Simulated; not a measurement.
# Se4Cm2, r2SCAN: a self-consistent calculation at fixed positions

Program: an electronic-structure code (development build), plane waves with its own PAW datasets. The cell matches entry 9008340 of the Crystallography Open Database, at 1.016 times its volume per atom.

## Input

Lengths are in Å, energies in eV and positions fractional. Keys for the starting density, mixing and convergence are left out.

```yaml
crystal:
  lattice:
    - [4.118415, 0.0, 0.0]
    - [0.0, 4.118415, 0.0]
    - [0.0, 0.0, 8.414799]
  atoms:
    - { symbol: Se, position: [0.0, 0.0, 0.0] }
    - { symbol: Se, position: [0.5, 0.5, 0.0] }
    - { symbol: Se, position: [0.5, 0.0, 0.63] }
    - { symbol: Se, position: [0.0, 0.5, 0.37] }
    - { symbol: Cm, position: [0.5, 0.0, 0.27] }
    - { symbol: Cm, position: [0.0, 0.5, 0.73] }
kpoints:
  mp_grid: { grid: [5, 5, 2], shift: [0.0, 0.0, 0.0] }
magnetization:
  spin_polarized: false
scf:
  occupations: { method: fermi_dirac }
  lower_state_search: standard
hamiltonian:
  pseudopotentials: { kind: paw }
  xc: r2scan
basis:
  ecutwfc: 500
```

## Result

- Free energy: -54310.0747 eV per cell, -9051.6791 eV per atom (its zero depends on the PAW datasets)
- Energy extrapolated to zero smearing: -54309.8935 eV per cell
- Valence electrons: 100
- k-points at the start of the run: 26 (the crystal's symmetry wasn't imposed)
- Spin: not polarised

Electrons near each atom are the smooth valence density's integral over a sphere (radii in Å: Se 1.40, Cm 1.40). The spheres may overlap, only waves up to 11 Å⁻¹ are summed, and the values aren't ionic charges.

| Atom | Electrons |
|---|---|
| Se 1 | 14.95 |
| Se 2 | 14.95 |
| Se 3 | 15.11 |
| Se 4 | 15.11 |
| Cm 5 | 15.41 |
| Cm 6 | 15.41 |

Long-wave Fourier components of the smooth valence density, as its integral over the cell times exp(-iG·r), in electrons:

| h k l | d, Å | Re | Im |
|---|---|---|---|
| 0 0 1 | 8.415 | 5.36 | 0.00 |
| 0 0 2 | 4.207 | -0.26 | 0.00 |
| 0 1 1 | 3.699 | 0.00 | -4.88 |
| 0 1 -1 | 3.699 | 0.00 | 4.88 |
| 1 0 1 | 3.699 | 0.00 | 4.89 |
| 1 0 -1 | 3.699 | 0.00 | -4.89 |
| 0 1 2 | 2.943 | 0.00 | -17.0 |
| 0 1 -2 | 2.943 | 0.00 | 17.0 |
| 1 0 2 | 2.943 | 0.00 | 16.9 |
| 1 0 -2 | 2.943 | 0.00 | -16.9 |
| 1 1 0 | 2.912 | -18.7 | 0.00 |
| 1 -1 0 | 2.912 | -18.7 | 0.00 |
| 0 0 3 | 2.805 | 43.1 | 0.00 |
| 1 1 1 | 2.752 | 36.8 | 0.00 |

This state isn't known to be the ground state.
